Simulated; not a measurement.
# Zn4Te6Hf2, r2SCAN: a self-consistent calculation at fixed positions

Program: an electronic-structure code (development build), plane waves with its own PAW datasets. The cell is a known structure type with other elements put in, at an estimated volume. It was generated, and needn't be a real material.

## Input

Lengths are in Å, energies in eV and positions fractional. Keys for the starting density, mixing and convergence are left out.

```yaml
crystal:
  lattice:
    - [0.0, 4.101411, 0.0]
    - [10.212048, -2.050706, 0.0]
    - [0.909928, 0.0, -7.243462]
  atoms:
    - { symbol: Zn, position: [0.95292, 0.90584, 0.15249] }
    - { symbol: Zn, position: [0.04708, 0.09416, 0.84751] }
    - { symbol: Te, position: [0.41779, 0.83558, 0.36739] }
    - { symbol: Te, position: [0.58221, 0.16442, 0.63261] }
    - { symbol: Te, position: [0.24833, 0.49666, 0.78522] }
    - { symbol: Te, position: [0.75167, 0.50334, 0.21478] }
    - { symbol: Zn, position: [0.28786, 0.57572, 0.42929] }
    - { symbol: Zn, position: [0.71214, 0.42428, 0.57071] }
    - { symbol: Te, position: [0.91672, 0.83344, 0.82037] }
    - { symbol: Te, position: [0.08328, 0.16656, 0.17963] }
    - { symbol: Hf, position: [0.35375, 0.7075, 0.05456] }
    - { symbol: Hf, position: [0.64625, 0.2925, 0.94544] }
kpoints:
  mp_grid: { grid: [5, 2, 3], shift: [0.0, 0.0, 0.5] }
magnetization:
  spin_polarized: false
scf:
  occupations: { method: fermi_dirac, width: 0.028 }
  lower_state_search: "off"
hamiltonian:
  pseudopotentials: { kind: paw }
  xc: r2scan
basis:
  ecutwfc: 500
```

## Result

- Free energy: -86741.9415 eV per cell, -7228.4951 eV per atom (its zero depends on the PAW datasets)
- Energy extrapolated to zero smearing: -86741.9339 eV per cell
- Valence electrons: 196
- k-points at the start of the run: 16
- Spin: not polarised

Electrons near each atom are the smooth valence density's integral over a sphere (radii in Å: Zn 1.40, Te 1.40, Hf 1.40). The spheres may overlap, only waves up to 11 Å⁻¹ are summed, and the values aren't ionic charges.

| Atom | Electrons |
|---|---|
| Zn 1 | 11.42 |
| Zn 2 | 11.42 |
| Te 3 | 14.27 |
| Te 4 | 14.27 |
| Te 5 | 14.23 |
| Te 6 | 14.23 |
| Zn 7 | 11.43 |
| Zn 8 | 11.43 |
| Te 9 | 14.25 |
| Te 10 | 14.25 |
| Hf 11 | 23.96 |
| Hf 12 | 23.96 |

Long-wave Fourier components of the smooth valence density, as its integral over the cell times exp(-iG·r), in electrons:

| h k l | d, Å | Re | Im |
|---|---|---|---|
| 0 1 0 | 10.132 | -14.1 | 0.00 |
| 0 0 1 | 7.244 | 37.0 | 0.00 |
| 0 1 1 | 6.274 | 32.2 | 0.00 |
| 0 1 -1 | 5.573 | -18.7 | 0.00 |
| 0 2 0 | 5.066 | -17.6 | 0.00 |
| 0 2 1 | 4.418 | -35.8 | 0.00 |
| 1 0 0 | 4.020 | -10.6 | 0.00 |
| 1 -1 0 | 4.020 | -10.6 | 0.00 |
| 0 2 -1 | 3.928 | -27.9 | 0.00 |
| 0 0 2 | 3.622 | -0.23 | 0.00 |
| 0 1 2 | 3.554 | -17.7 | 0.00 |
| 1 0 1 | 3.552 | 2.44 | 0.00 |
| 1 -1 -1 | 3.552 | 2.44 | 0.00 |
| 1 1 0 | 3.506 | 57.6 | 0.00 |

This state isn't known to be the ground state.
